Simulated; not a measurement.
# ClBi2Sn4Yb, PBE: a self-consistent calculation at fixed positions

Program: an electronic-structure code (development build), plane waves with its own PAW datasets. The cell is a slab in vacuum. It was generated, and needn't be a real material.

## Input

Lengths are in Å, energies in eV and positions fractional. Keys for the starting density, mixing and convergence are left out.

```yaml
crystal:
  lattice:
    - [5.852839, 0.0, 0.0]
    - [-1.000493, 10.46408, 0.0]
    - [0.0, 0.0, 13.547424]
  atoms:
    - { symbol: Cl, position: [0.361638, 0.503466, 0.171649] }
    - { symbol: Bi, position: [0.86153, 0.736881, 0.172173] }
    - { symbol: Bi, position: [0.8757, 0.295574, 0.176148] }
    - { symbol: Sn, position: [0.132853, 0.857595, 0.051688] }
    - { symbol: Sn, position: [0.598188, 0.820595, 0.040166] }
    - { symbol: Sn, position: [0.11634, 0.144137, 0.0572] }
    - { symbol: Sn, position: [0.627637, 0.148793, 0.052701] }
    - { symbol: Yb, position: [0.364979, 0.008572, 0.171625] }
kpoints:
  mp_grid: { grid: [3, 2, 1], shift: [0.0, 0.5, 0.0] }
magnetization:
  spin_polarized: false
scf:
  occupations: { method: fermi_dirac }
  lower_state_search: "off"
hamiltonian:
  pseudopotentials: { kind: paw }
  xc: pbe
basis:
  ecutwfc: 420
```

## Result

- Free energy: -63757.9449 eV per cell, -7969.7431 eV per atom (its zero depends on the PAW datasets)
- Energy extrapolated to zero smearing: -63757.8250 eV per cell
- Valence electrons: 117
- k-points at the start of the run: 3
- Spin: not polarised

Electrons near each atom are the smooth valence density's integral over a sphere (radii in Å: Cl 1.28, Bi 1.40, Sn 1.40, Yb 1.40). The spheres may overlap, only waves up to 11 Å⁻¹ are summed, and the values aren't ionic charges.

| Atom | Electrons |
|---|---|
| Cl 1 | 6.10 |
| Bi 2 | 13.00 |
| Bi 3 | 12.86 |
| Sn 4 | 12.54 |
| Sn 5 | 12.34 |
| Sn 6 | 12.39 |
| Sn 7 | 12.45 |
| Yb 8 | 22.41 |

Long-wave Fourier components of the smooth valence density, as its integral over the cell times exp(-iG·r), in electrons:

| h k l | d, Å | Re | Im |
|---|---|---|---|
| 0 0 1 | 13.547 | 79.0 | -69.1 |
| 0 1 0 | 10.464 | 40.9 | 0.71 |
| 0 1 1 | 8.281 | 31.5 | -17.1 |
| 0 1 -1 | 8.281 | 34.4 | 20.1 |
| 0 0 2 | 6.774 | 9.11 | -73.8 |
| 1 0 0 | 5.826 | -2.34 | -3.72 |
| 0 1 2 | 5.686 | 14.2 | -22.2 |
| 0 1 -2 | 5.686 | 17.0 | 28.1 |
| 1 0 1 | 5.352 | -5.47 | -2.00 |
| 1 0 -1 | 5.352 | 0.92 | -2.99 |
| 1 -1 0 | 5.310 | -10.9 | -13.8 |
| 0 2 0 | 5.232 | -10.8 | -0.01 |
| 1 -1 1 | 4.944 | -17.9 | 3.23 |
| 1 -1 -1 | 4.944 | 7.92 | -15.7 |

This state isn't known to be the ground state.
